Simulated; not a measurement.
# Zr2Te2Ge2, PBE: a self-consistent calculation at fixed positions

Program: an electronic-structure code (development build), plane waves with its own PAW datasets. The cell is strained, with displaced atoms. It was generated, and needn't be a real material.

## Input

Lengths are in Å, energies in eV and positions fractional. Keys for the starting density, mixing and convergence are left out.

```yaml
crystal:
  lattice:
    - [3.905625, -0.091005, 0.018956]
    - [-0.091005, 3.841606, 0.076557]
    - [0.042564, 0.171903, 8.843097]
  atoms:
    - { symbol: Zr, position: [0.979786, 0.525801, 0.241184] }
    - { symbol: Zr, position: [0.481183, 0.99879, 0.755] }
    - { symbol: Te, position: [0.030219, 0.527671, 0.629601] }
    - { symbol: Te, position: [0.497465, 0.958676, 0.371007] }
    - { symbol: Ge, position: [0.061796, 0.975182, 0.982731] }
    - { symbol: Ge, position: [0.500759, 0.465894, 0.017556] }
kpoints:
  mp_grid: { grid: [5, 5, 2], shift: [0.0, 0.0, 0.5] }
magnetization:
  spin_polarized: false
scf:
  occupations: { method: gaussian, width: 0.1118 }
  lower_state_search: "off"
hamiltonian:
  pseudopotentials: { kind: paw }
  xc: pbe
basis:
  ecutwfc: 420
```

## Result

- Free energy: -30921.4059 eV per cell, -5153.5677 eV per atom (its zero depends on the PAW datasets)
- Energy extrapolated to zero smearing: -30921.4015 eV per cell
- Valence electrons: 84
- k-points at the start of the run: 25
- Spin: not polarised

Electrons near each atom are the smooth valence density's integral over a sphere (radii in Å: Zr 1.40, Te 1.40, Ge 1.40). The spheres may overlap, only waves up to 11 Å⁻¹ are summed, and the values aren't ionic charges.

| Atom | Electrons |
|---|---|
| Zr 1 | 10.05 |
| Zr 2 | 10.09 |
| Te 3 | 14.26 |
| Te 4 | 14.26 |
| Ge 5 | 13.09 |
| Ge 6 | 13.04 |

Long-wave Fourier components of the smooth valence density, as its integral over the cell times exp(-iG·r), in electrons:

| h k l | d, Å | Re | Im |
|---|---|---|---|
| 0 0 1 | 8.838 | 6.93 | 0.03 |
| 0 0 2 | 4.419 | 4.60 | -0.43 |
| 1 0 0 | 3.902 | -1.02 | -6.42 |
| 0 1 0 | 3.836 | 0.01 | 5.54 |
| 1 0 1 | 3.584 | 3.15 | 1.31 |
| 0 1 1 | 3.571 | 1.39 | -2.68 |
| 1 0 -1 | 3.555 | -4.02 | -6.16 |
| 0 1 -1 | 3.469 | -1.25 | -4.55 |
| 0 1 2 | 2.955 | -1.36 | 21.5 |
| 0 0 3 | 2.946 | 30.5 | -0.20 |
| 1 0 2 | 2.941 | -1.37 | -18.8 |
| 1 0 -2 | 2.909 | -0.05 | 11.8 |
| 0 1 -2 | 2.841 | 1.47 | -24.1 |
| 1 -1 0 | 2.803 | -11.0 | -6.80 |

This state isn't known to be the ground state.
